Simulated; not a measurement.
# Cd3Rh, PBE with spin-orbit coupling: a self-consistent calculation at fixed positions

Program: an electronic-structure code (development build), plane waves with its own PAW datasets. The cell is a known structure type with other elements put in, then strained and with its atoms displaced. It was generated, and needn't be a real material.

## Input

Lengths are in Å, energies in eV and positions fractional. Keys for the starting density, mixing and convergence are left out.

```yaml
crystal:
  lattice:
    - [4.270012, -0.028073, 0.009449]
    - [-0.028073, 4.227695, -0.000978]
    - [0.009449, -0.000978, 4.240636]
  atoms:
    - { symbol: Cd, position: [0.997522, 0.378971, 0.497151] }
    - { symbol: Cd, position: [0.497309, 0.044637, 0.480955] }
    - { symbol: Cd, position: [0.472728, 0.5415, 0.05957] }
    - { symbol: Rh, position: [0.060507, 0.0789, 0.043324] }
kpoints:
  mp_grid: { grid: [4, 4, 4], shift: [0.0, 0.0, 0.5] }
magnetization:
  noncollinear: true
  spin_orbit: true
scf:
  occupations: { method: fermi_dirac }
hamiltonian:
  pseudopotentials: { kind: paw_fr }
  xc: pbe
basis:
  ecutwfc: 420
```

## Result

- Free energy: -31174.3423 eV per cell, -7793.5856 eV per atom (its zero depends on the PAW datasets)
- Energy extrapolated to zero smearing: -31174.3034 eV per cell
- Valence electrons: 77
- k-points at the start of the run: 32
- Spin: spinor wavefunctions, with every site's spin moment under 0.01 μB

Electrons near each atom are the smooth valence density's integral over a sphere (radii in Å: Cd 1.40, Rh 1.40). The spheres may overlap, only waves up to 11 Å⁻¹ are summed, and the values aren't ionic charges.

| Atom | Electrons |
|---|---|
| Cd 1 | 19.16 |
| Cd 2 | 18.98 |
| Cd 3 | 18.86 |
| Rh 4 | 16.36 |

Long-wave Fourier components of the smooth valence density, as its integral over the cell times exp(-iG·r), in electrons:

| h k l | d, Å | Re | Im |
|---|---|---|---|
| 1 0 0 | 4.270 | -3.41 | -7.80 |
| 0 0 1 | 4.241 | -4.15 | -11.7 |
| 0 1 0 | 4.227 | 0.05 | -17.8 |
| 1 -1 0 | 3.024 | 0.15 | 12.1 |
| 1 0 1 | 3.015 | -4.81 | -2.49 |
| 1 0 -1 | 3.002 | -0.89 | -9.51 |
| 0 1 -1 | 2.994 | -5.39 | 10.4 |
| 0 1 1 | 2.993 | -6.85 | 12.1 |
| 1 1 0 | 2.984 | -2.37 | -15.3 |
| 1 -1 1 | 2.466 | 39.3 | -3.70 |
| 1 -1 -1 | 2.458 | 35.6 | 5.75 |
| 1 1 1 | 2.444 | 33.0 | -6.58 |
| 1 1 -1 | 2.437 | 36.9 | 1.82 |
| 2 0 0 | 2.135 | 34.6 | -1.10 |

This state isn't known to be the ground state.
